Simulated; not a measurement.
# Pb3Th, r2SCAN: a self-consistent calculation at fixed positions

Program: an electronic-structure code (development build), plane waves with its own PAW datasets. The cell is a known structure type with other elements put in, at an estimated volume. It was generated, and needn't be a real material.

## Input

Lengths are in Å, energies in eV and positions fractional. Keys for the starting density, mixing and convergence are left out.

```yaml
crystal:
  lattice:
    - [4.896755, 0.0, 0.0]
    - [0.0, 4.896755, 0.0]
    - [0.0, 0.0, 4.896755]
  atoms:
    - { symbol: Pb, position: [0.0, 0.5, 0.5] }
    - { symbol: Pb, position: [0.5, 0.0, 0.5] }
    - { symbol: Pb, position: [0.5, 0.5, 0.0] }
    - { symbol: Th, position: [0.0, 0.0, 0.0] }
kpoints:
  mp_grid: { grid: [4, 4, 4], shift: [0.0, 0.0, 0.0] }
magnetization:
  spin_polarized: false
scf:
  occupations: { method: fermi_dirac }
  lower_state_search: "off"
hamiltonian:
  pseudopotentials: { kind: paw }
  xc: r2scan
basis:
  ecutwfc: 500
```

## Result

- Free energy: -49008.4190 eV per cell, -12252.1047 eV per atom (its zero depends on the PAW datasets)
- Energy extrapolated to zero smearing: -49008.3544 eV per cell
- Valence electrons: 54
- k-points at the start of the run: 10
- Spin: not polarised

Electrons near each atom are the smooth valence density's integral over a sphere (radii in Å: Pb 1.40, Th 1.40). The spheres may overlap, only waves up to 11 Å⁻¹ are summed, and the values aren't ionic charges.

| Atom | Electrons |
|---|---|
| Pb 1 | 12.10 |
| Pb 2 | 12.10 |
| Pb 3 | 12.10 |
| Th 4 | 8.46 |

Long-wave Fourier components of the smooth valence density, as its integral over the cell times exp(-iG·r), in electrons:

| h k l | d, Å | Re | Im |
|---|---|---|---|
| 0 0 1 | 4.897 | -3.31 | 0.00 |
| 0 1 0 | 4.897 | -3.31 | 0.00 |
| 1 0 0 | 4.897 | -3.31 | 0.00 |
| 0 1 1 | 3.462 | -3.83 | 0.00 |
| 0 1 -1 | 3.462 | -3.83 | 0.00 |
| 1 0 1 | 3.462 | -3.83 | 0.00 |
| 1 0 -1 | 3.462 | -3.83 | 0.00 |
| 1 1 0 | 3.462 | -3.83 | 0.00 |
| 1 -1 0 | 3.462 | -3.83 | 0.00 |
| 1 1 1 | 2.827 | 24.3 | 0.00 |
| 1 1 -1 | 2.827 | 24.3 | 0.00 |
| 1 -1 1 | 2.827 | 24.3 | 0.00 |
| 1 -1 -1 | 2.827 | 24.3 | 0.00 |
| 0 0 2 | 2.448 | 19.8 | 0.00 |

This state isn't known to be the ground state.
